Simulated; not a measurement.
# K2LiAlF6, PBE: a self-consistent calculation at fixed positions

Program: an electronic-structure code (development build), plane waves with its own PAW datasets. The cell is strained, with displaced atoms. It was generated, and needn't be a real material.

## Input

Lengths are in Å, energies in eV and positions fractional. Keys for the starting density, mixing and convergence are left out.

```yaml
crystal:
  lattice:
    - [0.208035, 4.042797, 3.918538]
    - [3.906698, 0.156665, 3.969909]
    - [3.94294, 4.13041, 0.120423]
  atoms:
    - { symbol: K, position: [0.257994, 0.255509, 0.253308] }
    - { symbol: K, position: [0.735335, 0.752017, 0.762553] }
    - { symbol: Li, position: [0.488777, 0.511415, 0.515469] }
    - { symbol: Al, position: [0.987454, 0.995146, 0.007398] }
    - { symbol: F, position: [0.762883, 0.231155, 0.227088] }
    - { symbol: F, position: [0.253831, 0.761098, 0.226436] }
    - { symbol: F, position: [0.246355, 0.74283, 0.785687] }
    - { symbol: F, position: [0.764646, 0.233542, 0.76043] }
    - { symbol: F, position: [0.241892, 0.208894, 0.757035] }
    - { symbol: F, position: [0.795361, 0.745636, 0.227449] }
kpoints:
  mp_grid: { grid: [4, 4, 4], shift: [0.5, 0.0, 0.5] }
magnetization:
  spin_polarized: false
scf:
  occupations: { method: fermi_dirac, width: 0.0574 }
  lower_state_search: "off"
hamiltonian:
  pseudopotentials: { kind: paw }
  xc: pbe
basis:
  ecutwfc: 420
```

## Result

- Free energy: -8682.7301 eV per cell, -868.2730 eV per atom (its zero depends on the PAW datasets)
- Energy extrapolated to zero smearing: -8682.7301 eV per cell
- Valence electrons: 66
- k-points at the start of the run: 32
- Spin: not polarised

Electrons near each atom are the smooth valence density's integral over a sphere (radii in Å: K 1.40, Li 1.40, Al 1.40, F 0.96). The spheres may overlap, only waves up to 11 Å⁻¹ are summed, and the values aren't ionic charges.

| Atom | Electrons |
|---|---|
| K 1 | 7.90 |
| K 2 | 7.90 |
| Li 3 | 3.16 |
| Al 4 | 4.75 |
| F 5 | 6.79 |
| F 6 | 6.75 |
| F 7 | 6.79 |
| F 8 | 6.76 |
| F 9 | 6.78 |
| F 10 | 6.80 |

Long-wave Fourier components of the smooth valence density, as its integral over the cell times exp(-iG·r), in electrons:

| h k l | d, Å | Re | Im |
|---|---|---|---|
| 1 1 1 | 4.693 | 5.09 | 0.44 |
| 0 0 1 | 4.501 | 4.29 | 0.18 |
| 0 1 0 | 4.452 | 1.87 | 0.47 |
| 1 0 0 | 4.368 | 1.22 | -0.43 |
| 1 0 1 | 4.002 | 2.84 | -1.15 |
| 1 1 0 | 3.881 | 3.45 | -0.03 |
| 0 1 1 | 3.813 | 3.03 | 3.06 |
| 1 1 2 | 2.850 | 1.58 | -0.18 |
| 2 1 1 | 2.808 | 1.50 | 0.56 |
| 1 2 1 | 2.781 | 1.77 | -3.98 |
| 0 1 -1 | 2.765 | 1.10 | 0.87 |
| 1 -1 0 | 2.679 | 0.47 | -0.07 |
| 1 0 -1 | 2.662 | 1.23 | 1.48 |
| 2 1 2 | 2.460 | 1.27 | 0.19 |

This state isn't known to be the ground state.
